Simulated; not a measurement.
# HgAs2O6, PBE: a self-consistent calculation at fixed positions

Program: an electronic-structure code (development build), plane waves with its own PAW datasets. The cell is strained, with displaced atoms. It was generated, and needn't be a real material.

## Input

Lengths are in Å, energies in eV and positions fractional. Keys for the starting density, mixing and convergence are left out.

```yaml
crystal:
  lattice:
    - [4.880874, -0.055697, 0.002403]
    - [-2.488672, 4.218897, -0.100543]
    - [0.00247, -0.117904, 4.968841]
  atoms:
    - { symbol: Hg, position: [0.00909, 0.004019, 0.995763] }
    - { symbol: As, position: [0.331201, 0.66043, 0.500019] }
    - { symbol: As, position: [0.670656, 0.338887, 0.50475] }
    - { symbol: O, position: [0.377809, 0.995042, 0.294932] }
    - { symbol: O, position: [0.990836, 0.372637, 0.296561] }
    - { symbol: O, position: [0.61532, 0.613231, 0.289733] }
    - { symbol: O, position: [0.999309, 0.622375, 0.712296] }
    - { symbol: O, position: [0.628193, 0.00987, 0.710666] }
    - { symbol: O, position: [0.388072, 0.372917, 0.70583] }
kpoints:
  mp_grid: { grid: [4, 4, 4], shift: [0.0, 0.5, 0.0] }
magnetization:
  spin_polarized: false
scf:
  occupations: { method: fermi_dirac }
  lower_state_search: "off"
hamiltonian:
  pseudopotentials: { kind: paw }
  xc: pbe
basis:
  ecutwfc: 420
```

## Result

- Free energy: -26923.9776 eV per cell, -2991.5531 eV per atom (its zero depends on the PAW datasets)
- Energy extrapolated to zero smearing: -26923.9776 eV per cell
- Valence electrons: 86
- k-points at the start of the run: 32
- Spin: not polarised

Electrons near each atom are the smooth valence density's integral over a sphere (radii in Å: Hg 1.40, As 1.40, O 0.95). The spheres may overlap, only waves up to 11 Å⁻¹ are summed, and the values aren't ionic charges.

| Atom | Electrons |
|---|---|
| Hg 1 | 18.42 |
| As 2 | 16.03 |
| As 3 | 16.49 |
| O 4 | 5.77 |
| O 5 | 5.82 |
| O 6 | 5.76 |
| O 7 | 5.82 |
| O 8 | 5.77 |
| O 9 | 5.79 |

Long-wave Fourier components of the smooth valence density, as the integral over the cell of the density times exp(-iG·r), in electrons:

| h k l | d, Å | Re | Im |
|---|---|---|---|
| 0 0 1 | 4.965 | -16.7 | 0.88 |
| 1 -1 0 | 4.259 | -0.70 | -1.06 |
| 0 1 0 | 4.187 | -1.47 | -1.02 |
| 1 0 0 | 4.175 | -0.72 | -0.26 |
| 0 1 -1 | 3.278 | 24.8 | -0.29 |
| 1 -1 1 | 3.272 | 25.1 | -0.23 |
| 1 0 -1 | 3.233 | 24.6 | -1.08 |
| 1 -1 -1 | 3.194 | 23.3 | -0.58 |
| 1 0 1 | 3.159 | 23.3 | -0.41 |
| 0 1 1 | 3.128 | 25.0 | 0.44 |
| 0 0 2 | 2.482 | 7.86 | 0.46 |
| 1 -2 0 | 2.447 | 16.3 | 0.22 |
| 2 -1 0 | 2.440 | 15.9 | -1.03 |
| 1 1 0 | 2.399 | 17.3 | -0.93 |

This state isn't known to be the ground state.
